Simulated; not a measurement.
# Sr, PBE0: a self-consistent calculation at fixed positions

Program: an electronic-structure code (development build), plane waves with its own PAW datasets. The cell is a known structure type with other elements put in, then strained and with its atoms displaced. It was generated, and needn't be a real material.

## Input

Lengths are in Å, energies in eV and positions fractional. Keys for the starting density, mixing and convergence are left out.

```yaml
crystal:
  lattice:
    - [-2.197672, 2.129627, 2.139429]
    - [2.217516, -2.177277, 2.206923]
    - [2.150716, 2.13032, -2.187079]
  atoms:
    - { symbol: Sr, position: [0.917703, 0.979145, 0.960303] }
kpoints:
  mp_grid: { grid: [4, 4, 4], shift: [0, 0, 0] }
magnetization:
  spin_polarized: false
scf:
  occupations: { method: fermi_dirac, width: 0.0402 }
hamiltonian:
  pseudopotentials: { kind: paw }
  xc: pbe0
basis:
  ecutwfc: 420
```

## Result

The hybrid ran on the mesh above. Its free energy and density were then corrected to a 6×6×6 mesh, by adding the change that a PBE run showed between the two meshes.

- Free energy: -3546.2728 eV per cell, -3546.2728 eV per atom (its zero depends on the PAW datasets)
- Valence electrons: 10
- k-points at the start of the run: 36
- Spin: not polarised

Electrons near each atom are the smooth valence density's integral over a sphere (radii in Å: Sr 1.40). The spheres may overlap, only waves up to 11 Å⁻¹ are summed, and the values aren't ionic charges.

| Atom | Electrons |
|---|---|
| Sr 1 | 8.05 |

Long-wave Fourier components of the smooth valence density, as its integral over the cell times exp(-iG·r), in electrons:

| h k l | d, Å | Re | Im |
|---|---|---|---|
| 0 1 0 | 3.094 | 4.66 | 0.61 |
| 1 -1 0 | 3.082 | 4.35 | 1.77 |
| 0 1 -1 | 3.075 | 4.67 | -0.56 |
| 1 0 -1 | 3.067 | 4.49 | 1.23 |
| 0 0 1 | 3.017 | 4.45 | 1.13 |
| 1 0 0 | 3.009 | 4.00 | 2.27 |
| 1 -1 -1 | 2.184 | 2.89 | 0.40 |
| 1 1 -1 | 2.173 | 2.65 | 1.12 |
| 1 -1 1 | 2.129 | 2.21 | 1.63 |
| 1 -2 0 | 1.799 | 1.66 | 0.43 |
| 0 2 -1 | 1.795 | 1.71 | 0.02 |
| 1 -2 1 | 1.780 | 1.45 | 0.80 |
| 2 -1 -1 | 1.775 | 1.30 | 1.00 |
| 1 1 -2 | 1.771 | 1.61 | 0.24 |

This state isn't known to be the ground state.
